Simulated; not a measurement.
# Au7Lu7, LDA: a self-consistent calculation at fixed positions

Program: an electronic-structure code (development build), plane waves with its own PAW datasets. The cell is a slab in vacuum. It was generated, and needn't be a real material.

## Input

Lengths are in Å, energies in eV and positions fractional. Keys for the starting density, mixing and convergence are left out.

```yaml
crystal:
  lattice:
    - [4.891707, 0.0, 0.0]
    - [0.030427, -3.461249, 0.0]
    - [0.0, 0.0, 31.60554085]
  atoms:
    - { symbol: Au, position: [0.280156, 0.085545, 0.27369862] }
    - { symbol: Au, position: [0.776539, 0.010106, 0.34027569] }
    - { symbol: Au, position: [0.182024, 0.985339, 0.4165253] }
    - { symbol: Au, position: [0.737744, 0.054762, 0.49301424] }
    - { symbol: Au, position: [0.290174, 0.91406, 0.56659256] }
    - { symbol: Au, position: [0.703926, 0.994591, 0.66011847] }
    - { symbol: Au, position: [0.272923, 0.02573, 0.73105982] }
    - { symbol: Lu, position: [0.785571, 0.469648, 0.26894019] }
    - { symbol: Lu, position: [0.275923, 0.548397, 0.35268645] }
    - { symbol: Lu, position: [0.762673, 0.613365, 0.41995227] }
    - { symbol: Lu, position: [0.28133, 0.532583, 0.49866143] }
    - { symbol: Lu, position: [0.734365, 0.429149, 0.57507506] }
    - { symbol: Lu, position: [0.310474, 0.568332, 0.65193641] }
    - { symbol: Lu, position: [0.71397, 0.513722, 0.72711482] }
kpoints:
  mp_grid: { grid: [4, 5, 1], shift: [0.5, 0.5, 0.0] }
magnetization:
  spin_polarized: false
scf:
  occupations: { method: fermi_dirac }
  lower_state_search: "off"
hamiltonian:
  pseudopotentials: { kind: paw }
  xc: lda
efield:
  axis: 3
  dipole_correction: true
basis:
  ecutwfc: 420
```

## Result

- Free energy: -191512.2713 eV per cell, -13679.4480 eV per atom (its zero depends on the PAW datasets)
- Energy extrapolated to zero smearing: -191512.1372 eV per cell
- Valence electrons: 308
- k-points at the start of the run: 10
- Spin: not polarised

Electrons near each atom are the smooth valence density's integral over a sphere (radii in Å: Au 1.40, Lu 1.40). The spheres may overlap, only waves up to 11 Å⁻¹ are summed, and the values aren't ionic charges.

| Atom | Electrons |
|---|---|
| Au 1 | 17.89 |
| Au 2 | 18.01 |
| Au 3 | 18.19 |
| Au 4 | 18.01 |
| Au 5 | 18.08 |
| Au 6 | 18.17 |
| Au 7 | 17.90 |
| Lu 8 | 22.92 |
| Lu 9 | 23.09 |
| Lu 10 | 23.19 |
| Lu 11 | 23.09 |
| Lu 12 | 22.94 |
| Lu 13 | 23.14 |
| Lu 14 | 23.02 |

Long-wave Fourier components of the smooth valence density, as its integral over the cell times exp(-iG·r), in electrons:

| h k l | d, Å | Re | Im |
|---|---|---|---|
| 0 0 1 | 31.605 | -183 | -3.07 |
| 0 0 2 | 15.803 | -21.7 | 5.62 |
| 0 0 3 | 10.535 | 61.5 | -6.22 |
| 0 0 4 | 7.901 | 22.8 | 2.99 |
| 0 0 5 | 6.321 | -40.1 | 4.21 |
| 0 0 6 | 5.268 | -20.9 | -11.8 |
| 1 0 0 | 4.891 | -21.7 | 7.56 |
| 1 0 1 | 4.834 | 12.2 | -24.4 |
| 1 0 -1 | 4.834 | 12.0 | 25.1 |
| 1 0 2 | 4.673 | 6.49 | 14.7 |
| 1 0 -2 | 4.673 | 2.11 | -32.9 |
| 0 0 7 | 4.515 | 28.2 | 14.0 |
| 1 0 3 | 4.437 | -9.12 | -6.06 |
| 1 0 -3 | 4.437 | -6.87 | 8.15 |

This state isn't known to be the ground state.
